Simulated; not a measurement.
# Fe8Ti4, PBE: a self-consistent calculation at fixed positions

Program: an electronic-structure code (development build), plane waves with its own PAW datasets. The cell matches entry 1539904 of the Crystallography Open Database, at 0.986 times its volume per atom.

## Input

Lengths are in Å, energies in eV and positions fractional. Keys for the starting density, mixing and convergence are left out.

```yaml
crystal:
  lattice:
    - [4.772714, 0.0, 0.0]
    - [-2.386357, 4.133294, 0.0]
    - [0.0, 0.0, 7.794969]
  atoms:
    - { symbol: Fe, position: [0.0, 0.0, 0.0] }
    - { symbol: Fe, position: [0.0, 0.0, 0.5] }
    - { symbol: Ti, position: [0.3333, 0.6667, 0.0647] }
    - { symbol: Ti, position: [0.6666, 0.3333, 0.5647] }
    - { symbol: Ti, position: [0.3333, 0.6667, 0.4353] }
    - { symbol: Ti, position: [0.6667, 0.3334, 0.9353] }
    - { symbol: Fe, position: [0.8295, 0.659, 0.25] }
    - { symbol: Fe, position: [0.1705, 0.8295, 0.75] }
    - { symbol: Fe, position: [0.341, 0.1705, 0.25] }
    - { symbol: Fe, position: [0.1705, 0.341, 0.75] }
    - { symbol: Fe, position: [0.8295, 0.1705, 0.25] }
    - { symbol: Fe, position: [0.659, 0.8295, 0.75] }
kpoints:
  mp_grid: { grid: [4, 4, 3], shift: [0.0, 0.0, 0.0] }
magnetization:
  spin_polarized: false
scf:
  occupations: { method: fermi_dirac }
  lower_state_search: "off"
hamiltonian:
  pseudopotentials: { kind: paw }
  xc: pbe
basis:
  ecutwfc: 420
```

## Result

- Free energy: -45845.6948 eV per cell, -3820.4746 eV per atom (its zero depends on the PAW datasets)
- Energy extrapolated to zero smearing: -45845.3661 eV per cell
- Valence electrons: 176
- k-points at the start of the run: 17
- Spin: not polarised

Electrons near each atom are the smooth valence density's integral over a sphere (radii in Å: Fe 1.40, Ti 1.40). The spheres may overlap, only waves up to 11 Å⁻¹ are summed, and the values aren't ionic charges.

| Atom | Electrons |
|---|---|
| Fe 1 | 16.13 |
| Fe 2 | 16.13 |
| Ti 3 | 10.94 |
| Ti 4 | 10.94 |
| Ti 5 | 10.94 |
| Ti 6 | 10.94 |
| Fe 7 | 16.19 |
| Fe 8 | 16.19 |
| Fe 9 | 16.19 |
| Fe 10 | 16.19 |
| Fe 11 | 16.19 |
| Fe 12 | 16.19 |

Long-wave Fourier components of the smooth valence density, as its integral over the cell times exp(-iG·r), in electrons:

| h k l | d, Å | Re | Im |
|---|---|---|---|
| 0 1 0 | 4.133 | 19.6 | 0.00 |
| 1 0 0 | 4.133 | 19.6 | 0.00 |
| 1 -1 0 | 4.133 | 19.6 | -0.01 |
| 0 0 2 | 3.897 | -28.0 | 0.00 |
| 0 1 1 | 3.652 | -11.7 | 0.00 |
| 0 1 -1 | 3.652 | 11.7 | 0.00 |
| 1 0 1 | 3.652 | 11.7 | 0.00 |
| 1 0 -1 | 3.652 | -11.7 | 0.00 |
| 1 -1 1 | 3.652 | -11.7 | 0.00 |
| 1 -1 -1 | 3.652 | 11.7 | 0.00 |
| 0 1 2 | 2.836 | 3.42 | 0.00 |
| 0 1 -2 | 2.836 | 3.43 | 0.00 |
| 1 0 2 | 2.836 | 3.42 | 0.00 |
| 1 0 -2 | 2.836 | 3.43 | 0.00 |

This state isn't known to be the ground state.
